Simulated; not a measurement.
# Ho4Au4Ge4, r2SCAN: a self-consistent calculation at fixed positions

Program: an electronic-structure code (development build), plane waves with its own PAW datasets. The cell matches entry 1510163 of the Crystallography Open Database, at 0.988 times its volume per atom.

## Input

Lengths are in Å, energies in eV and positions fractional. Keys for the starting density, mixing and convergence are left out.

```yaml
crystal:
  lattice:
    - [8.76659559, 0.0, 0.0]
    - [-2.1916489, 3.79604943, 0.0]
    - [0.0, 0.0, 7.20350821]
  atoms:
    - { symbol: Ho, position: [0.0, 0.0, 0.9628], spin: 4.0 }
    - { symbol: Ho, position: [0.5, 0.0, 0.9628], spin: -4.0 }
    - { symbol: Ho, position: [0.0, 0.0, 0.4628], spin: 4.0 }
    - { symbol: Ho, position: [0.5, 0.0, 0.4628], spin: -4.0 }
    - { symbol: Au, position: [0.16665, 0.6667, 0.25] }
    - { symbol: Au, position: [0.66665, 0.6667, 0.25] }
    - { symbol: Au, position: [0.3333, 0.3333, 0.75] }
    - { symbol: Au, position: [0.8333, 0.3333, 0.75] }
    - { symbol: Ge, position: [0.16665, 0.6667, 0.6705] }
    - { symbol: Ge, position: [0.66665, 0.6667, 0.6705] }
    - { symbol: Ge, position: [0.3333, 0.3333, 0.1705] }
    - { symbol: Ge, position: [0.8333, 0.3333, 0.1705] }
kpoints:
  mp_grid: { grid: [3, 5, 3], shift: [0.0, 0.5, 0.0] }
magnetization:
  spin_polarized: true
scf:
  occupations: { method: fermi_dirac }
hamiltonian:
  pseudopotentials: { kind: paw }
  xc: r2scan
basis:
  ecutwfc: 500
```

## Result

- Free energy: -115204.4262 eV per cell, -9600.3688 eV per atom (its zero depends on the PAW datasets)
- Energy extrapolated to zero smearing: -115204.3059 eV per cell
- Valence electrons: 216
- k-points at the start of the run: 23
- Spin: collinear

Electrons near each atom are the smooth valence density's integral over a sphere (radii in Å: Ho 1.40, Au 1.40, Ge 1.40). The spheres may overlap, only waves up to 11 Å⁻¹ are summed, and the values aren't ionic charges. The spin moments are the program's own, from other spheres that don't overlap.

| Atom | Electrons | Spin moment, μB |
|---|---|---|
| Ho 1 | 18.85 | 3.80 |
| Ho 2 | 18.85 | -3.81 |
| Ho 3 | 18.85 | 3.81 |
| Ho 4 | 18.85 | -3.81 |
| Au 5 | 18.13 | 0.00 |
| Au 6 | 18.13 | 0.00 |
| Au 7 | 18.13 | 0.00 |
| Au 8 | 18.13 | 0.00 |
| Ge 9 | 13.21 | 0.00 |
| Ge 10 | 13.21 | 0.00 |
| Ge 11 | 13.21 | 0.00 |
| Ge 12 | 13.21 | 0.00 |

Long-wave Fourier components of the smooth valence density, as its integral over the cell times exp(-iG·r), in electrons:

| h k l | d, Å | Re | Im |
|---|---|---|---|
| 0 1 0 | 3.796 | 12.0 | 0.00 |
| 2 -1 0 | 3.796 | 12.0 | -0.02 |
| 2 0 0 | 3.796 | 12.0 | -0.02 |
| 0 0 2 | 3.602 | -23.1 | -8.79 |
| 0 1 1 | 3.358 | 13.2 | -17.2 |
| 0 1 -1 | 3.358 | -13.2 | -17.2 |
| 2 -1 1 | 3.358 | 13.2 | -17.2 |
| 2 -1 -1 | 3.358 | -13.2 | -17.2 |
| 2 0 1 | 3.358 | -13.2 | 17.2 |
| 2 0 -1 | 3.358 | 13.2 | 17.2 |
| 0 1 2 | 2.613 | 73.2 | 36.8 |
| 0 1 -2 | 2.613 | 73.2 | -36.8 |
| 2 -1 2 | 2.613 | 73.2 | 36.9 |
| 2 -1 -2 | 2.613 | 73.2 | -36.9 |

This state isn't known to be the ground state. An open f shell has many self-consistent states, and a run often ends in a higher one.
